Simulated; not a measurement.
# O6Ti2Ni2, PBE +U: a self-consistent calculation at fixed positions

Program: an electronic-structure code (development build), plane waves with its own PAW datasets. The cell is strained, with displaced atoms. It was generated, and needn't be a real material.

## Input

Lengths are in Å, energies in eV and positions fractional. Keys for the starting density, mixing and convergence are left out.

```yaml
crystal:
  lattice:
    - [2.3781, -4.547314, 0.00876]
    - [0.003774, 2.903079, -4.25605]
    - [3.179481, 4.548931, -0.012595]
  atoms:
    - { symbol: O, position: [0.520367, 0.778136, 0.669394] }
    - { symbol: O, position: [0.222161, 0.081746, 0.673583] }
    - { symbol: O, position: [0.931587, 0.47947, 0.661396] }
    - { symbol: O, position: [0.455327, 0.215551, 0.315055] }
    - { symbol: O, position: [0.791237, 0.935622, 0.333264] }
    - { symbol: O, position: [0.072383, 0.521383, 0.331908] }
    - { symbol: Ti, position: [0.150108, 0.847713, 0.435551], spin: 1.0 }
    - { symbol: Ti, position: [0.864873, 0.138504, 0.572785], spin: -1.0 }
    - { symbol: Ni, position: [0.351628, 0.664864, 0.048771], spin: 2.0 }
    - { symbol: Ni, position: [0.651743, 0.346234, 0.953911], spin: -2.0 }
kpoints:
  mp_grid: { grid: [4, 4, 4], shift: [0.0, 0.0, 0.5] }
magnetization:
  spin_polarized: true
scf:
  occupations: { method: gaussian, width: 0.1066 }
hamiltonian:
  pseudopotentials: { kind: paw }
  xc: pbe
  hubbard:
    projectors: all-electron-ortho-atomic
    sites:
      - { species: Ni, l: d, u_eff: 5.55 }
      - { species: Ti, l: d, u_eff: 3.36 }
basis:
  ecutwfc: 420
```

## Result

- Free energy: -20076.3070 eV per cell, -2007.6307 eV per atom (its zero depends on the PAW datasets)
- Energy extrapolated to zero smearing: -20076.3070 eV per cell
- Valence electrons: 96
- k-points at the start of the run: 32
- Spin: collinear
- Total spin moment of the cell: about 0.0 μB

Electrons near each atom are the smooth valence density's integral over a sphere (radii in Å: O 0.95, Ti 1.40, Ni 1.38). The spheres may overlap, only waves up to 11 Å⁻¹ are summed, and the values aren't ionic charges. The spin moments are the program's own, from other spheres that don't overlap.

| Atom | Electrons | Spin moment, μB |
|---|---|---|
| O 1 | 5.80 | 0.00 |
| O 2 | 5.79 | 0.00 |
| O 3 | 5.80 | 0.00 |
| O 4 | 5.75 | 0.00 |
| O 5 | 5.79 | 0.00 |
| O 6 | 5.80 | 0.00 |
| Ti 7 | 12.99 | -0.01 |
| Ti 8 | 12.78 | 0.01 |
| Ni 9 | 16.89 | 1.71 |
| Ni 10 | 16.90 | -1.71 |

Long-wave Fourier components of the smooth valence density, as the integral over the cell of the density times exp(-iG·r), in electrons:

| h k l | d, Å | Re | Im |
|---|---|---|---|
| 0 0 1 | 4.692 | -2.65 | -0.07 |
| 0 1 0 | 4.249 | -4.63 | 0.56 |
| 1 -1 -1 | 4.245 | -6.60 | -1.66 |
| 1 0 0 | 4.241 | -5.40 | -1.35 |
| 0 1 1 | 3.771 | -15.6 | -0.28 |
| 1 -1 0 | 3.765 | -17.9 | 0.26 |
| 1 0 -1 | 3.751 | -17.9 | 0.48 |
| 1 0 1 | 2.763 | -31.1 | 1.04 |
| 0 1 -1 | 2.760 | -28.3 | -0.35 |
| 1 -1 -2 | 2.760 | -31.0 | -0.33 |
| 1 -2 -1 | 2.576 | 25.6 | -0.17 |
| 1 1 0 | 2.570 | 25.3 | -1.21 |
| 2 -1 -1 | 2.566 | 26.0 | -1.29 |
| 0 1 2 | 2.383 | -0.62 | 1.31 |

This state isn't known to be the ground state.
